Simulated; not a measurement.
# Pb4As2O6Cl4, PBE: a self-consistent calculation at fixed positions

Program: an electronic-structure code (development build), plane waves with its own PAW datasets. The cell is strained, with displaced atoms. It was generated, and needn't be a real material.

## Input

Lengths are in Å, energies in eV and positions fractional. Keys for the starting density, mixing and convergence are left out.

```yaml
crystal:
  lattice:
    - [6.287923, -0.047646, -0.026744]
    - [-0.041067, 5.536567, 0.029249]
    - [-0.148549, 0.050025, 9.199697]
  atoms:
    - { symbol: Pb, position: [0.284292, 0.267867, 0.44894] }
    - { symbol: Pb, position: [0.70727, 0.770589, 0.549346] }
    - { symbol: Pb, position: [0.52004, 0.259561, 0.85197] }
    - { symbol: Pb, position: [0.470037, 0.747318, 0.161797] }
    - { symbol: As, position: [0.77947, 0.250696, 0.314712] }
    - { symbol: As, position: [0.2378, 0.774288, 0.688992] }
    - { symbol: O, position: [0.732309, 0.254252, 0.113467] }
    - { symbol: O, position: [0.238542, 0.780409, 0.872808] }
    - { symbol: O, position: [0.594085, 0.030605, 0.357416] }
    - { symbol: O, position: [0.432694, 0.516282, 0.637888] }
    - { symbol: O, position: [0.40514, 0.982259, 0.656378] }
    - { symbol: O, position: [0.59953, 0.470556, 0.327594] }
    - { symbol: Cl, position: [0.246462, 0.245893, 0.104471] }
    - { symbol: Cl, position: [0.767366, 0.72946, 0.896273] }
    - { symbol: Cl, position: [0.88213, 0.265097, 0.653068] }
    - { symbol: Cl, position: [0.137355, 0.742941, 0.344363] }
kpoints:
  mp_grid: { grid: [3, 3, 2], shift: [0.0, 0.5, 0.5] }
magnetization:
  spin_polarized: false
scf:
  occupations: { method: fermi_dirac }
  lower_state_search: "off"
hamiltonian:
  pseudopotentials: { kind: paw }
  xc: pbe
basis:
  ecutwfc: 420
```

## Result

- Free energy: -65060.2559 eV per cell, -4066.2660 eV per atom (its zero depends on the PAW datasets)
- Energy extrapolated to zero smearing: -65060.1198 eV per cell
- Valence electrons: 150
- k-points at the start of the run: 9
- Spin: not polarised

Electrons near each atom are the smooth valence density's integral over a sphere (radii in Å: Pb 1.40, As 1.40, O 0.95, Cl 1.28). The spheres may overlap, only waves up to 11 Å⁻¹ are summed, and the values aren't ionic charges.

| Atom | Electrons |
|---|---|
| Pb 1 | 11.83 |
| Pb 2 | 11.85 |
| Pb 3 | 11.75 |
| Pb 4 | 11.80 |
| As 5 | 15.54 |
| As 6 | 15.91 |
| O 7 | 5.49 |
| O 8 | 5.63 |
| O 9 | 5.77 |
| O 10 | 5.63 |
| O 11 | 5.92 |
| O 12 | 5.81 |
| Cl 13 | 6.13 |
| Cl 14 | 6.12 |
| Cl 15 | 6.19 |
| Cl 16 | 6.22 |

Long-wave Fourier components of the smooth valence density, as its integral over the cell times exp(-iG·r), in electrons:

| h k l | d, Å | Re | Im |
|---|---|---|---|
| 0 0 1 | 9.199 | -22.6 | -0.75 |
| 1 0 0 | 6.286 | -35.2 | -0.60 |
| 0 1 0 | 5.536 | 0.71 | -1.19 |
| 1 0 -1 | 5.240 | -18.9 | -0.41 |
| 1 0 1 | 5.142 | 15.6 | 0.24 |
| 0 1 1 | 4.765 | -20.6 | 2.90 |
| 0 1 -1 | 4.721 | 18.5 | -3.51 |
| 0 0 2 | 4.599 | -15.4 | 0.63 |
| 1 -1 0 | 4.185 | -15.9 | -2.46 |
| 1 1 0 | 4.124 | 17.2 | -2.71 |
| 1 -1 -1 | 3.841 | -16.8 | -5.99 |
| 1 -1 1 | 3.779 | 7.94 | -4.73 |
| 1 1 -1 | 3.771 | 11.8 | 0.75 |
| 1 1 1 | 3.756 | -0.14 | -1.15 |

This state isn't known to be the ground state.
